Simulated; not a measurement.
# Y2O4Cu2, r2SCAN +U: a self-consistent calculation at fixed positions

Program: an electronic-structure code (development build), plane waves with its own PAW datasets. The cell is a slab in vacuum. It was generated, and needn't be a real material.

## Input

Lengths are in Å, energies in eV and positions fractional. Keys for the starting density, mixing and convergence are left out.

```yaml
crystal:
  lattice:
    - [3.473994, 0.0, 0.0]
    - [1.654171, 3.015008, 0.0]
    - [0.0, 0.0, 23.087266]
  atoms:
    - { symbol: "Y", position: [0.878658, 0.038166, 0.333357] }
    - { symbol: "Y", position: [0.912262, 0.027254, 0.084974] }
    - { symbol: O, position: [0.221938, 0.316621, 0.376813] }
    - { symbol: O, position: [0.586145, 0.692242, 0.136319] }
    - { symbol: O, position: [0.336509, 0.34307, 0.041557] }
    - { symbol: O, position: [0.535648, 0.693005, 0.285343] }
    - { symbol: Cu, position: [0.156729, 0.350419, 0.459185] }
    - { symbol: Cu, position: [0.591854, 0.628821, 0.215548] }
kpoints:
  mp_grid: { grid: [6, 6, 1], shift: [0.5, 0.5, 0.0] }
magnetization:
  spin_polarized: false
scf:
  occupations: { method: methfessel_paxton, width: 0.0465 }
  lower_state_search: "off"
hamiltonian:
  pseudopotentials: { kind: paw }
  xc: r2scan
  hubbard:
    projectors: all-electron-ortho-atomic
    sites: [{ species: Cu, l: d, u_eff: 3.05 }]
total_charge: 2
basis:
  ecutwfc: 500
```

## Result

- Free energy: -23253.8628 eV per cell, -2906.7329 eV per atom (its zero depends on the PAW datasets)
- Energy extrapolated to zero smearing: -23253.8624 eV per cell
- Valence electrons: 82
- k-points at the start of the run: 18
- Spin: not polarised

Electrons near each atom are the smooth valence density's integral over a sphere (radii in Å: Y 1.40, O 0.95, Cu 1.40). The spheres may overlap, only waves up to 11 Å⁻¹ are summed, and the values aren't ionic charges.

| Atom | Electrons |
|---|---|
| Y 1 | 9.02 |
| Y 2 | 8.99 |
| O 3 | 5.74 |
| O 4 | 5.66 |
| O 5 | 5.42 |
| O 6 | 5.88 |
| Cu 7 | 17.90 |
| Cu 8 | 19.47 |

Eigenvalues of the Hubbard occupation matrices (for one spin):

- Cu 7 3d: 0.84 0.99 0.99 1.00 1.00
- Cu 8 3d: 0.82 0.95 0.97 1.00 1.00

Long-wave Fourier components of the smooth valence density, as its integral over the cell times exp(-iG·r), in electrons:

| h k l | d, Å | Re | Im |
|---|---|---|---|
| 0 0 1 | 23.087 | -6.14 | -53.5 |
| 0 0 2 | 11.544 | -2.68 | 1.04 |
| 0 0 3 | 7.696 | -7.79 | -14.2 |
| 0 0 4 | 5.772 | 6.04 | 6.36 |
| 0 0 5 | 4.617 | -2.08 | -19.4 |
| 0 0 6 | 3.848 | -3.71 | 0.65 |
| 0 0 7 | 3.298 | -14.3 | -14.9 |
| 1 0 0 | 3.046 | -5.70 | -2.63 |
| 1 0 1 | 3.019 | -4.95 | 26.4 |
| 1 0 -1 | 3.019 | -20.6 | 3.30 |
| 0 1 0 | 3.015 | -15.7 | -2.66 |
| 0 1 1 | 2.990 | 15.4 | 24.2 |
| 0 1 -1 | 2.990 | -2.87 | 5.12 |
| 1 1 0 | 2.974 | -8.86 | -12.9 |

This state isn't known to be the ground state.
